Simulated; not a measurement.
# Rb3KCl4, PBE: a self-consistent calculation at fixed positions

Program: an electronic-structure code (development build), plane waves with its own PAW datasets. The cell is a crystal's, with a point defect. It was generated, and needn't be a real material.

## Input

Lengths are in Å, energies in eV and positions fractional. Keys for the starting density, mixing and convergence are left out.

```yaml
crystal:
  lattice:
    - [-3.286536, -0.011503, 3.275714]
    - [3.306205, -6.566675, 3.31839]
    - [3.304707, 6.54217, 3.270878]
  atoms:
    - { symbol: Rb, position: [0.976417, 0.991204, 0.008261] }
    - { symbol: Rb, position: [0.0254, 0.504813, 0.518103] }
    - { symbol: Rb, position: [0.474929, 0.995402, 0.50315] }
    - { symbol: K, position: [0.490389, 0.483262, 0.996225] }
    - { symbol: Cl, position: [0.961789, 0.242038, 0.750129] }
    - { symbol: Cl, position: [0.996693, 0.729161, 0.221734] }
    - { symbol: Cl, position: [0.514315, 0.247098, 0.259408] }
    - { symbol: Cl, position: [0.473484, 0.748237, 0.776664] }
kpoints:
  mp_grid: { grid: [4, 3, 3], shift: [0.0, 0.0, 0.0] }
magnetization:
  spin_polarized: false
scf:
  occupations: { method: fermi_dirac }
  lower_state_search: "off"
hamiltonian:
  pseudopotentials: { kind: paw }
  xc: pbe
basis:
  ecutwfc: 420
```

## Result

- Free energy: -15673.3803 eV per cell, -1959.1725 eV per atom (its zero depends on the PAW datasets)
- Energy extrapolated to zero smearing: -15673.3803 eV per cell
- Valence electrons: 64
- k-points at the start of the run: 19
- Spin: not polarised

Electrons near each atom are the smooth valence density's integral over a sphere (radii in Å: Rb 1.40, K 1.40, Cl 1.28). The spheres may overlap, only waves up to 11 Å⁻¹ are summed, and the values aren't ionic charges.

| Atom | Electrons |
|---|---|
| Rb 1 | 7.47 |
| Rb 2 | 7.46 |
| Rb 3 | 7.45 |
| K 4 | 7.81 |
| Cl 5 | 6.22 |
| Cl 6 | 6.22 |
| Cl 7 | 6.22 |
| Cl 8 | 6.23 |

Long-wave Fourier components of the smooth valence density, as its integral over the cell times exp(-iG·r), in electrons:

| h k l | d, Å | Re | Im |
|---|---|---|---|
| 0 1 0 | 7.622 | -0.68 | 0.00 |
| 0 0 1 | 7.584 | 2.16 | 0.81 |
| 0 1 -1 | 6.554 | -0.41 | 2.01 |
| 0 1 1 | 4.667 | -0.69 | 1.23 |
| 1 0 0 | 4.640 | -0.61 | -0.45 |
| 1 0 -1 | 3.968 | -0.63 | 1.93 |
| 0 2 -1 | 3.965 | -0.06 | 1.24 |
| 1 1 0 | 3.964 | 2.53 | 2.36 |
| 1 -1 0 | 3.963 | -2.07 | 0.16 |
| 0 1 -2 | 3.949 | -0.94 | 0.17 |
| 1 0 1 | 3.948 | 0.05 | 2.17 |
| 0 2 0 | 3.811 | 3.32 | -0.13 |
| 1 1 -1 | 3.796 | 3.43 | 0.14 |
| 0 0 2 | 3.792 | 3.72 | -1.22 |

This state isn't known to be the ground state.
